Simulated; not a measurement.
# ReBa2O6Ca, a composed functional: a self-consistent calculation at fixed positions

Program: an electronic-structure code (development build), plane waves with its own PAW datasets. The cell matches entry 1529018 of the Crystallography Open Database, at 0.983 times its volume per atom.

## Input

Lengths are in Å, energies in eV and positions fractional. Keys for the starting density, mixing and convergence are left out.

```yaml
crystal:
  lattice:
    - [0.0, 5.862082, 0.0]
    - [5.862082, 0.0, 0.0]
    - [2.931041, 2.931041, -4.16334]
  atoms:
    - { symbol: Re, position: [0.0, 0.0, 0.0] }
    - { symbol: Ba, position: [0.75, 0.25, 0.5] }
    - { symbol: Ba, position: [0.25, 0.75, 0.5] }
    - { symbol: O, position: [0.257, 0.212, 0.0] }
    - { symbol: O, position: [0.212, 0.743, 0.0] }
    - { symbol: O, position: [0.743, 0.788, 0.0] }
    - { symbol: O, position: [0.788, 0.257, 0.0] }
    - { symbol: O, position: [0.231, 0.231, 0.538] }
    - { symbol: O, position: [0.769, 0.769, 0.462] }
    - { symbol: Ca, position: [0.5, 0.5, 0.0] }
kpoints:
  mp_grid: { grid: [4, 4, 4], shift: [0.0, 0.0, 0.0] }
magnetization:
  spin_polarized: false
scf:
  occupations: { method: fermi_dirac }
  lower_state_search: "off"
hamiltonian:
  pseudopotentials: { kind: paw }
  xc: { exchange: slater, correlation: pbe }
basis:
  ecutwfc: 420
```

## Result

- Free energy: -26998.9709 eV per cell, -2699.8971 eV per atom (its zero depends on the PAW datasets)
- Energy extrapolated to zero smearing: -26998.9052 eV per cell
- Valence electrons: 81
- k-points at the start of the run: 14
- Spin: not polarised

Electrons near each atom are the smooth valence density's integral over a sphere (radii in Å: Re 1.40, Ba 1.40, O 0.95, Ca 1.40). The spheres may overlap, only waves up to 11 Å⁻¹ are summed, and the values aren't ionic charges.

| Atom | Electrons |
|---|---|
| Re 1 | 14.56 |
| Ba 2 | 7.35 |
| Ba 3 | 7.35 |
| O 4 | 5.63 |
| O 5 | 5.63 |
| O 6 | 5.63 |
| O 7 | 5.63 |
| O 8 | 5.64 |
| O 9 | 5.64 |
| Ca 10 | 9.01 |

Long-wave Fourier components of the smooth valence density, as the integral over the cell of the density times exp(-iG·r), in electrons:

| h k l | d, Å | Re | Im |
|---|---|---|---|
| 0 1 0 | 4.793 | 7.00 | 0.00 |
| 0 1 1 | 4.793 | 7.00 | 0.00 |
| 1 0 0 | 4.793 | 7.00 | 0.00 |
| 1 0 1 | 4.793 | 7.00 | 0.00 |
| 0 0 1 | 4.163 | 17.4 | 0.00 |
| 1 1 1 | 4.145 | 16.8 | 0.00 |
| 1 -1 0 | 4.145 | 16.8 | 0.00 |
| 1 1 0 | 2.938 | 11.2 | 0.00 |
| 1 1 2 | 2.938 | 11.2 | 0.00 |
| 1 -1 1 | 2.938 | 11.2 | 0.00 |
| 1 -1 -1 | 2.938 | 11.2 | 0.00 |
| 0 2 1 | 2.931 | 12.1 | 0.00 |
| 2 0 1 | 2.931 | 12.1 | 0.00 |
| 0 1 2 | 2.509 | 0.43 | 0.00 |

This state isn't known to be the ground state.
